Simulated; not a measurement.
# Cr12V6C12, r2SCAN +U: a self-consistent calculation at fixed positions

Program: an electronic-structure code (development build), plane waves with its own PAW datasets. The cell is a slab in vacuum. It was generated, and needn't be a real material.

## Input

Lengths are in Å, energies in eV and positions fractional. Keys for the starting density, mixing and convergence are left out.

```yaml
crystal:
  lattice:
    - [3.005421, 0.0, 0.0]
    - [-0.269114, -6.582189, 0.0]
    - [0.0, 0.0, 29.42440871]
  atoms:
    - { symbol: Cr, position: [0.192705, 0.928266, 0.28887581], spin: 3.0 }
    - { symbol: Cr, position: [0.812654, 0.964443, 0.44675465], spin: -3.0 }
    - { symbol: Cr, position: [0.402613, 0.988317, 0.59162799], spin: 3.0 }
    - { symbol: Cr, position: [0.313414, 0.46513, 0.37485533], spin: -3.0 }
    - { symbol: Cr, position: [0.883447, 0.469467, 0.52657569], spin: 3.0 }
    - { symbol: Cr, position: [0.448463, 0.490336, 0.67418442], spin: -3.0 }
    - { symbol: Cr, position: [0.246262, 0.076495, 0.37723022], spin: 3.0 }
    - { symbol: Cr, position: [0.87008, 0.119709, 0.53027898], spin: -3.0 }
    - { symbol: Cr, position: [0.461073, 0.136989, 0.67666267], spin: 3.0 }
    - { symbol: Cr, position: [0.173223, 0.57449, 0.28992316], spin: -3.0 }
    - { symbol: Cr, position: [0.813753, 0.588731, 0.44228764], spin: 3.0 }
    - { symbol: Cr, position: [0.408449, 0.629748, 0.59156648], spin: -3.0 }
    - { symbol: V, position: [0.796982, 0.76069, 0.36473386], spin: 2.0 }
    - { symbol: V, position: [0.360373, 0.788128, 0.51631412], spin: -2.0 }
    - { symbol: V, position: [0.996684, 0.811034, 0.6648113], spin: 2.0 }
    - { symbol: V, position: [0.76505, 0.250399, 0.30810558], spin: -2.0 }
    - { symbol: V, position: [0.287595, 0.27857, 0.45589627], spin: 2.0 }
    - { symbol: V, position: [0.932356, 0.3123, 0.6066718], spin: -2.0 }
    - { symbol: C, position: [0.248297, 0.761155, 0.40654813] }
    - { symbol: C, position: [0.875974, 0.811117, 0.56126871] }
    - { symbol: C, position: [0.478148, 0.829732, 0.70611386] }
    - { symbol: C, position: [0.785903, 0.285726, 0.40887262] }
    - { symbol: C, position: [0.360471, 0.302103, 0.55957041] }
    - { symbol: C, position: [0.959333, 0.313163, 0.71112419] }
    - { symbol: C, position: [0.722553, 0.001881, 0.33482051] }
    - { symbol: C, position: [0.35099, 0.037115, 0.48702781] }
    - { symbol: C, position: [0.938566, 0.063691, 0.63449644] }
    - { symbol: C, position: [0.718573, 0.536669, 0.33345538] }
    - { symbol: C, position: [0.348669, 0.538411, 0.48214989] }
    - { symbol: C, position: [0.940542, 0.546761, 0.63436574] }
kpoints:
  mp_grid: { grid: [6, 3, 1], shift: [0.5, 0.0, 0.0] }
magnetization:
  spin_polarized: true
scf:
  occupations: { method: fermi_dirac, width: 0.0781 }
hamiltonian:
  pseudopotentials: { kind: paw }
  xc: r2scan
  hubbard:
    projectors: all-electron-ortho-atomic
    sites:
      - { species: Cr, l: d, u: 2.28, j: 1.0 }
      - { species: V, l: d, u: 5.47, j: 0.95 }
efield:
  axis: 3
  dipole_correction: true
  amplitude: -0.266
basis:
  ecutwfc: 500
```

## Result

- Free energy: -61060.2514 eV per cell, -2035.3417 eV per atom (its zero depends on the PAW datasets)
- Energy extrapolated to zero smearing: -61060.1522 eV per cell
- Valence electrons: 294
- k-points at the start of the run: 9
- Spin: collinear

Electrons near each atom are the smooth valence density's integral over a sphere (radii in Å: Cr 1.40, V 1.40, C 1.06). The spheres may overlap, only waves up to 11 Å⁻¹ are summed, and the values aren't ionic charges. The spin moments are the program's own, from other spheres that don't overlap.

| Atom | Electrons | Spin moment, μB |
|---|---|---|
| Cr 1 | 13.58 | 2.91 |
| Cr 2 | 14.24 | -2.15 |
| Cr 3 | 14.50 | 1.94 |
| Cr 4 | 14.62 | -1.73 |
| Cr 5 | 14.43 | 1.82 |
| Cr 6 | 14.24 | -1.45 |
| Cr 7 | 14.22 | 2.18 |
| Cr 8 | 14.49 | -1.90 |
| Cr 9 | 14.16 | 1.91 |
| Cr 10 | 13.82 | -2.69 |
| Cr 11 | 14.63 | 1.64 |
| Cr 12 | 14.45 | -2.04 |
| V 13 | 14.17 | -0.57 |
| V 14 | 13.62 | -1.19 |
| V 15 | 13.44 | 0.77 |
| V 16 | 12.82 | -1.33 |
| V 17 | 13.60 | 0.79 |
| V 18 | 13.94 | -0.31 |
| C 19 | 4.17 | 0.05 |
| C 20 | 4.16 | 0.07 |
| C 21 | 3.71 | -0.53 |
| C 22 | 4.01 | -0.10 |
| C 23 | 4.14 | 0.03 |
| C 24 | 3.48 | 0.32 |
| C 25 | 4.44 | -0.10 |
| C 26 | 4.47 | 0.15 |
| C 27 | 4.41 | -0.16 |
| C 28 | 4.57 | 0.23 |
| C 29 | 4.42 | -0.15 |
| C 30 | 4.54 | 0.09 |

Long-wave Fourier components of the smooth valence density, as its integral over the cell times exp(-iG·r), in electrons:

| h k l | d, Å | Re | Im |
|---|---|---|---|
| 0 0 1 | 29.424 | -205 | -11.3 |
| 0 0 2 | 14.712 | 31.8 | 1.48 |
| 0 0 3 | 9.808 | 59.5 | 13.9 |
| 0 0 4 | 7.356 | -28.7 | -8.79 |
| 0 1 0 | 6.582 | -1.69 | 1.09 |
| 0 1 1 | 6.423 | 7.44 | 0.91 |
| 0 1 -1 | 6.423 | -4.92 | -0.03 |
| 0 1 2 | 6.008 | -3.40 | -3.35 |
| 0 1 -2 | 6.008 | 3.44 | -0.97 |
| 0 0 5 | 5.885 | -26.1 | -8.35 |
| 0 1 3 | 5.465 | -4.52 | 2.78 |
| 0 1 -3 | 5.465 | 1.44 | -0.61 |
| 0 1 4 | 4.905 | 5.24 | -1.60 |
| 0 1 -4 | 4.905 | -1.10 | 1.55 |

This state isn't known to be the ground state.
